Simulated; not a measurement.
# COFH2, a composed functional: a self-consistent calculation at fixed positions

Program: an electronic-structure code (development build), plane waves with its own PAW datasets. The system is an isolated atom, molecule or cluster in a periodic box.

## Input

Lengths are in Å, energies in eV and positions fractional. Keys for the starting density, mixing and convergence are left out.

```yaml
crystal:
  lattice:
    - [10.48751, 0.0, 0.0]
    - [0.0, 9.213613, 0.0]
    - [0.0, 0.0, 10.560719]
  atoms:
    - { symbol: C, position: [0.490927824, 0.457436526, 0.530991522], spin: 1.0 }
    - { symbol: O, position: [0.472335215, 0.542563474, 0.423288238] }
    - { symbol: F, position: [0.612762728, 0.500598607, 0.582230064] }
    - { symbol: H, position: [0.437898162, 0.489384471, 0.596592317] }
    - { symbol: H, position: [0.387237272, 0.541111274, 0.403407683] }
kpoints:
  mp_grid: { grid: [1, 1, 1], shift: [0.0, 0.0, 0.0] }
magnetization:
  spin_polarized: true
scf:
  occupations: { method: fermi_dirac }
hamiltonian:
  pseudopotentials: { kind: paw }
  xc: { exchange: r2scan, correlation: pbe }
basis:
  ecutwfc: 500
```

## Result

- Free energy: -1658.2138 eV per cell, -331.6428 eV per atom (its zero depends on the PAW datasets)
- Energy extrapolated to zero smearing: -1658.2138 eV per cell
- Valence electrons: 19
- k-points at the start of the run: 1
- Spin: collinear
- Total spin moment of the cell: about 1.0 μB

Electrons near each atom are the smooth valence density's integral over a sphere (radii in Å: C 1.06, O 0.95, F 0.96, H 0.66). The spheres may overlap, only waves up to 11 Å⁻¹ are summed, and the values aren't ionic charges. The spin moments are the program's own, from other spheres that don't overlap.

| Atom | Electrons | Spin moment, μB |
|---|---|---|
| C 1 | 4.66 | 0.12 |
| O 2 | 6.05 | 0.05 |
| F 3 | 6.79 | 0.06 |
| H 4 | 1.12 | 0.02 |
| H 5 | 1.19 | 0.00 |

Long-wave Fourier components of the smooth valence density, as its integral over the cell times exp(-iG·r), in electrons:

| h k l | d, Å | Re | Im |
|---|---|---|---|
| 0 0 1 | 10.561 | -16.4 | 1.44 |
| 1 0 0 | 10.488 | -16.4 | 2.55 |
| 0 1 0 | 9.214 | -17.8 | 0.75 |
| 1 0 1 | 7.441 | 11.5 | -2.82 |
| 1 0 -1 | 7.441 | 16.9 | -1.49 |
| 0 1 1 | 6.943 | 16.4 | -2.05 |
| 0 1 -1 | 6.943 | 14.4 | 0.91 |
| 1 1 0 | 6.922 | 15.6 | -3.24 |
| 1 -1 0 | 6.922 | 15.1 | -1.85 |
| 1 1 1 | 5.789 | -11.9 | 3.20 |
| 1 1 -1 | 5.789 | -15.1 | 2.16 |
| 1 -1 1 | 5.789 | -9.52 | 2.56 |
| 1 -1 -1 | 5.789 | -16.6 | 0.70 |
| 0 0 2 | 5.280 | 9.97 | -2.39 |

This state isn't known to be the ground state.
